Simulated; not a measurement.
# Hg2, PBE: a self-consistent calculation at fixed positions

Program: an electronic-structure code (development build), plane waves with its own PAW datasets. The cell is a known structure type with other elements put in, at an estimated volume. It was generated, and needn't be a real material.

## Input

Lengths are in Å, energies in eV and positions fractional. Keys for the starting density, mixing and convergence are left out.

```yaml
crystal:
  lattice:
    - [2.131718, 3.692242, 0.0]
    - [-2.131718, 3.692242, 0.0]
    - [0.0, -2.461492, 3.708233]
  atoms:
    - { symbol: Hg, position: [0.23389, 0.23389, 0.70167] }
    - { symbol: Hg, position: [0.76611, 0.76611, 0.29833] }
kpoints:
  mp_grid: { grid: [5, 5, 5], shift: [0.0, 0.0, 0.0] }
magnetization:
  spin_polarized: false
scf:
  occupations: { method: fermi_dirac }
  lower_state_search: "off"
hamiltonian:
  pseudopotentials: { kind: paw }
  xc: pbe
basis:
  ecutwfc: 420
```

## Result

- Free energy: -27626.8235 eV per cell, -13813.4118 eV per atom (its zero depends on the PAW datasets)
- Energy extrapolated to zero smearing: -27626.8166 eV per cell
- Valence electrons: 40
- k-points at the start of the run: 19
- Spin: not polarised

Electrons near each atom are the smooth valence density's integral over a sphere (radii in Å: Hg 1.40). The spheres may overlap, only waves up to 11 Å⁻¹ are summed, and the values aren't ionic charges.

| Atom | Electrons |
|---|---|
| Hg 1 | 18.54 |
| Hg 2 | 18.54 |

Long-wave Fourier components of the smooth valence density, as its integral over the cell times exp(-iG·r), in electrons:

| h k l | d, Å | Re | Im |
|---|---|---|---|
| 0 0 1 | 3.708 | -8.69 | 0.00 |
| 0 1 0 | 3.504 | 2.83 | 0.00 |
| 1 1 -1 | 3.504 | 2.83 | 0.00 |
| 1 0 0 | 3.504 | 2.83 | 0.00 |
| 0 1 -1 | 3.076 | -25.0 | 0.00 |
| 1 1 0 | 3.076 | -25.0 | 0.00 |
| 1 0 -1 | 3.076 | -25.0 | 0.00 |
| 0 1 1 | 2.221 | 16.7 | 0.00 |
| 1 0 1 | 2.221 | 16.7 | 0.00 |
| 1 1 -2 | 2.221 | 16.7 | 0.00 |
| 1 2 -1 | 2.132 | 17.1 | 0.00 |
| 2 1 -1 | 2.132 | 17.1 | 0.00 |
| 1 -1 0 | 2.132 | 17.1 | 0.00 |
| 1 1 1 | 1.906 | 6.99 | 0.00 |

This state isn't known to be the ground state.
